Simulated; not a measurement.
# Ag3IS, PBE: a self-consistent calculation at fixed positions

Program: an electronic-structure code (development build), plane waves with its own PAW datasets. The cell is strained, with displaced atoms. It was generated, and needn't be a real material.

## Input

Lengths are in Å, energies in eV and positions fractional. Keys for the starting density, mixing and convergence are left out.

```yaml
crystal:
  lattice:
    - [4.77241, 0.00864, -0.092028]
    - [0.00864, 5.044972, 0.080064]
    - [-0.092028, 0.080064, 4.915693]
  atoms:
    - { symbol: Ag, position: [0.473145, 0.422126, 0.035713] }
    - { symbol: Ag, position: [0.108035, 0.459852, 0.386755] }
    - { symbol: Ag, position: [0.366836, 0.948978, 0.50974] }
    - { symbol: I, position: [0.979829, 0.023588, 0.033397] }
    - { symbol: S, position: [0.539968, 0.502842, 0.570194] }
kpoints:
  mp_grid: { grid: [4, 4, 4], shift: [0.5, 0.5, 0.0] }
magnetization:
  spin_polarized: false
scf:
  occupations: { method: fermi_dirac }
  lower_state_search: "off"
hamiltonian:
  pseudopotentials: { kind: paw }
  xc: pbe
basis:
  ecutwfc: 420
```

## Result

- Free energy: -31186.1855 eV per cell, -6237.2371 eV per atom (its zero depends on the PAW datasets)
- Energy extrapolated to zero smearing: -31186.1852 eV per cell
- Valence electrons: 80
- k-points at the start of the run: 32
- Spin: not polarised

Electrons near each atom are the smooth valence density's integral over a sphere (radii in Å: Ag 1.40, I 1.40, S 1.32). The spheres may overlap, only waves up to 11 Å⁻¹ are summed, and the values aren't ionic charges.

| Atom | Electrons |
|---|---|
| Ag 1 | 18.12 |
| Ag 2 | 18.22 |
| Ag 3 | 18.01 |
| I 4 | 15.07 |
| S 5 | 5.54 |

Long-wave Fourier components of the smooth valence density, as its integral over the cell times exp(-iG·r), in electrons:

| h k l | d, Å | Re | Im |
|---|---|---|---|
| 0 1 0 | 5.043 | -5.41 | -8.49 |
| 0 0 1 | 4.911 | -3.15 | -14.0 |
| 1 0 0 | 4.770 | -4.81 | -21.7 |
| 0 1 1 | 3.576 | -5.35 | -1.34 |
| 1 0 -1 | 3.489 | 7.30 | 23.5 |
| 1 1 0 | 3.473 | 7.27 | 0.43 |
| 0 1 -1 | 3.463 | 3.30 | -18.3 |
| 1 -1 0 | 3.458 | 6.91 | 2.26 |
| 1 0 1 | 3.358 | -4.05 | 6.93 |
| 1 -1 -1 | 2.896 | 27.9 | -2.64 |
| 1 1 -1 | 2.843 | 24.0 | 11.2 |
| 1 1 1 | 2.828 | 35.6 | 18.5 |
| 1 -1 1 | 2.763 | 40.0 | -1.53 |
| 0 2 0 | 2.522 | 34.3 | 18.4 |

This state isn't known to be the ground state.
